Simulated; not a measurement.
# Co10Cr5Ga5, PBE: a self-consistent calculation at fixed positions

Program: an electronic-structure code (development build), plane waves with its own PAW datasets. The cell is a slab in vacuum. It was generated, and needn't be a real material.

## Input

Lengths are in Å, energies in eV and positions fractional. Keys for the starting density, mixing and convergence are left out.

```yaml
crystal:
  lattice:
    - [4.078831, 0.0, 0.0]
    - [0.074475, -5.833191, 0.0]
    - [0.0, 0.0, 22.848497]
  atoms:
    - { symbol: Co, position: [0.796768, 0.530704, 0.04303] }
    - { symbol: Co, position: [0.228107, 0.011506, 0.137512] }
    - { symbol: Co, position: [0.736826, 0.503211, 0.227389] }
    - { symbol: Co, position: [0.219052, 0.983512, 0.312202] }
    - { symbol: Co, position: [0.689707, 0.524601, 0.411159] }
    - { symbol: Co, position: [0.724109, 0.996902, 0.046943] }
    - { symbol: Co, position: [0.246628, 0.523999, 0.13233] }
    - { symbol: Co, position: [0.704768, 0.992387, 0.223809] }
    - { symbol: Co, position: [0.203865, 0.501467, 0.307619] }
    - { symbol: Co, position: [0.676889, 0.013672, 0.405419] }
    - { symbol: Cr, position: [0.268983, 0.215838, 0.038485] }
    - { symbol: Cr, position: [0.751349, 0.749308, 0.138147] }
    - { symbol: Cr, position: [0.285499, 0.237335, 0.229203] }
    - { symbol: Cr, position: [0.813205, 0.72471, 0.312953] }
    - { symbol: Cr, position: [0.214203, 0.248557, 0.405122] }
    - { symbol: Ga, position: [0.230099, 0.759165, 0.057889] }
    - { symbol: Ga, position: [0.782025, 0.223979, 0.133903] }
    - { symbol: Ga, position: [0.298365, 0.779496, 0.224721] }
    - { symbol: Ga, position: [0.801662, 0.245855, 0.300751] }
    - { symbol: Ga, position: [0.239533, 0.708252, 0.407674] }
kpoints:
  mp_grid: { grid: [5, 3, 1], shift: [0.5, 0.0, 0.0] }
magnetization:
  spin_polarized: false
scf:
  occupations: { method: fermi_dirac }
  lower_state_search: "off"
hamiltonian:
  pseudopotentials: { kind: paw }
  xc: pbe
basis:
  ecutwfc: 420
```

## Result

- Free energy: -87054.2127 eV per cell, -4352.7106 eV per atom (its zero depends on the PAW datasets)
- Energy extrapolated to zero smearing: -87053.5653 eV per cell
- Valence electrons: 305
- k-points at the start of the run: 8
- Spin: not polarised

Electrons near each atom are the smooth valence density's integral over a sphere (radii in Å: Co 1.39, Cr 1.40, Ga 1.40). The spheres may overlap, only waves up to 11 Å⁻¹ are summed, and the values aren't ionic charges.

| Atom | Electrons |
|---|---|
| Co 1 | 16.54 |
| Co 2 | 17.11 |
| Co 3 | 17.01 |
| Co 4 | 16.97 |
| Co 5 | 16.72 |
| Co 6 | 16.81 |
| Co 7 | 16.89 |
| Co 8 | 17.32 |
| Co 9 | 17.26 |
| Co 10 | 16.46 |
| Cr 11 | 13.21 |
| Cr 12 | 13.67 |
| Cr 13 | 13.78 |
| Cr 14 | 13.86 |
| Cr 15 | 13.21 |
| Ga 16 | 12.64 |
| Ga 17 | 12.49 |
| Ga 18 | 12.83 |
| Ga 19 | 12.66 |
| Ga 20 | 12.39 |

Long-wave Fourier components of the smooth valence density, as its integral over the cell times exp(-iG·r), in electrons:

| h k l | d, Å | Re | Im |
|---|---|---|---|
| 0 0 1 | 22.849 | 34.5 | -213 |
| 0 0 2 | 11.424 | -35.4 | -14.5 |
| 0 0 3 | 7.616 | 25.1 | -54.4 |
| 0 1 0 | 5.833 | 4.21 | 7.43 |
| 0 0 4 | 5.712 | -18.5 | -19.1 |
| 0 1 1 | 5.652 | 13.5 | -1.22 |
| 0 1 -1 | 5.652 | 2.45 | 5.39 |
| 0 1 2 | 5.195 | 2.13 | -8.25 |
| 0 1 -2 | 5.195 | -5.27 | 8.50 |
| 0 1 3 | 4.631 | 3.76 | -1.49 |
| 0 1 -3 | 4.631 | -9.48 | -2.14 |
| 0 0 5 | 4.570 | 19.0 | -40.1 |
| 0 1 4 | 4.081 | 2.57 | -8.17 |
| 0 1 -4 | 4.081 | -4.08 | -7.63 |

This state isn't known to be the ground state.
